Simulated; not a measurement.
# Al2B2O6, r2SCAN: a self-consistent calculation at fixed positions

Program: an electronic-structure code (development build), plane waves with its own PAW datasets. The cell is strained, with displaced atoms. It was generated, and needn't be a real material.

## Input

Lengths are in Å, energies in eV and positions fractional. Keys for the starting density, mixing and convergence are left out.

```yaml
crystal:
  lattice:
    - [4.713131, 0.06596, 0.008198]
    - [-2.299443, 3.828262, -0.02184]
    - [-2.32911, 1.233074, 4.659086]
  atoms:
    - { symbol: Al, position: [0.944803, 0.971072, 0.003305] }
    - { symbol: Al, position: [0.477603, 0.495428, 0.474217] }
    - { symbol: B, position: [0.26162, 0.776526, 0.781975] }
    - { symbol: B, position: [0.7617, 0.257166, 0.260155] }
    - { symbol: O, position: [0.928808, 0.727782, 0.733347] }
    - { symbol: O, position: [0.273041, 0.453973, 0.798147] }
    - { symbol: O, position: [0.586883, 0.073694, 0.75549] }
    - { symbol: O, position: [0.069588, 0.235528, 0.238119] }
    - { symbol: O, position: [0.782552, 0.589772, 0.221371] }
    - { symbol: O, position: [0.422799, 0.936302, 0.256576] }
kpoints:
  mp_grid: { grid: [5, 5, 4], shift: [0.0, 0.5, 0.5] }
magnetization:
  spin_polarized: false
scf:
  occupations: { method: fermi_dirac, width: 0.014 }
  lower_state_search: "off"
hamiltonian:
  pseudopotentials: { kind: paw }
  xc: r2scan
basis:
  ecutwfc: 500
```

## Result

- Free energy: -4815.8878 eV per cell, -481.5888 eV per atom (its zero depends on the PAW datasets)
- Energy extrapolated to zero smearing: -4815.8878 eV per cell
- Valence electrons: 48
- k-points at the start of the run: 50
- Spin: not polarised

Electrons near each atom are the smooth valence density's integral over a sphere (radii in Å: Al 1.40, B 1.15, O 0.95). The spheres may overlap, only waves up to 11 Å⁻¹ are summed, and the values aren't ionic charges.

| Atom | Electrons |
|---|---|
| Al 1 | 4.39 |
| Al 2 | 2.85 |
| B 3 | 4.74 |
| B 4 | 4.21 |
| O 5 | 5.94 |
| O 6 | 5.88 |
| O 7 | 5.97 |
| O 8 | 5.93 |
| O 9 | 6.08 |
| O 10 | 5.86 |

Long-wave Fourier components of the smooth valence density, as its integral over the cell times exp(-iG·r), in electrons:

| h k l | d, Å | Re | Im |
|---|---|---|---|
| 0 0 1 | 4.669 | 2.72 | -0.33 |
| 1 0 0 | 3.910 | 0.68 | 0.41 |
| 1 -1 -1 | 3.813 | 1.45 | 2.31 |
| 0 1 0 | 3.730 | -0.02 | 1.12 |
| 1 0 -1 | 3.524 | -1.91 | 0.90 |
| 1 -1 0 | 3.466 | -3.39 | -0.45 |
| 0 1 1 | 3.368 | -5.06 | -1.90 |
| 1 0 1 | 2.654 | 2.27 | -2.15 |
| 1 -1 -2 | 2.616 | 7.89 | 2.07 |
| 0 1 -1 | 2.605 | 1.59 | 0.54 |
| 2 -1 -1 | 2.356 | -8.63 | 1.33 |
| 0 0 2 | 2.334 | -22.6 | 0.38 |
| 1 0 -2 | 2.310 | -4.10 | 1.67 |
| 1 -1 1 | 2.298 | 0.21 | 0.37 |

This state isn't known to be the ground state.
